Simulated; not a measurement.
# Te2Cd2Mg2, ωPBEh: a self-consistent calculation at fixed positions

Program: an electronic-structure code (development build), plane waves with its own PAW datasets. The cell is a known structure type with other elements put in, then strained and with its atoms displaced. It was generated, and needn't be a real material.

## Input

Lengths are in Å, energies in eV and positions fractional. Keys for the starting density, mixing and convergence are left out.

```yaml
crystal:
  lattice:
    - [4.589494, 0.019171, 0.046572]
    - [0.019171, 4.651658, 0.005025]
    - [0.072595, 0.007832, 7.243698]
  atoms:
    - { symbol: Te, position: [0.268784, 0.217187, 0.716114] }
    - { symbol: Te, position: [0.751949, 0.763903, 0.281091] }
    - { symbol: Cd, position: [0.751335, 0.266866, 0.01887] }
    - { symbol: Cd, position: [0.218782, 0.688499, 0.002999] }
    - { symbol: Mg, position: [0.239584, 0.209695, 0.348202] }
    - { symbol: Mg, position: [0.783422, 0.747958, 0.655618] }
kpoints:
  mp_grid: { grid: [2, 2, 2], shift: [0, 0, 0] }
magnetization:
  spin_polarized: false
scf:
  occupations: { method: gaussian, width: 0.0944 }
hamiltonian:
  pseudopotentials: { kind: paw }
  xc: wpbeh
basis:
  ecutwfc: 420
```

## Result

The hybrid ran on the mesh above. Its free energy and density were then corrected to a 4×4×3 mesh, by adding the change that a PBE run showed between the two meshes.

- Free energy: -34321.9046 eV per cell, -5720.3174 eV per atom (its zero depends on the PAW datasets)
- Valence electrons: 92
- k-points at the start of the run: 8
- Spin: not polarised

Electrons near each atom are the smooth valence density's integral over a sphere (radii in Å: Te 1.40, Cd 1.40, Mg 1.40). The spheres may overlap, only waves up to 11 Å⁻¹ are summed, and the values aren't ionic charges.

| Atom | Electrons |
|---|---|
| Te 1 | 14.15 |
| Te 2 | 14.18 |
| Cd 3 | 18.72 |
| Cd 4 | 18.72 |
| Mg 5 | 8.81 |
| Mg 6 | 8.76 |

Long-wave Fourier components of the smooth valence density, as its integral over the cell times exp(-iG·r), in electrons:

| h k l | d, Å | Re | Im |
|---|---|---|---|
| 0 0 1 | 7.243 | 20.5 | -2.45 |
| 0 1 0 | 4.652 | -2.40 | -0.69 |
| 1 0 0 | 4.589 | 4.31 | 0.22 |
| 0 1 1 | 3.917 | -1.44 | -0.86 |
| 1 0 1 | 3.912 | 13.4 | 0.03 |
| 0 1 -1 | 3.910 | -17.2 | -0.73 |
| 1 0 -1 | 3.841 | -8.79 | 1.18 |
| 0 0 2 | 3.621 | 4.47 | -4.32 |
| 1 1 0 | 3.280 | -8.27 | 5.47 |
| 1 -1 0 | 3.253 | 5.86 | -4.13 |
| 1 1 1 | 3.006 | 34.8 | 4.35 |
| 1 -1 1 | 2.982 | -34.2 | 4.73 |
| 1 1 -1 | 2.970 | 37.0 | 8.35 |
| 1 -1 -1 | 2.954 | -41.3 | 1.96 |

This state isn't known to be the ground state.
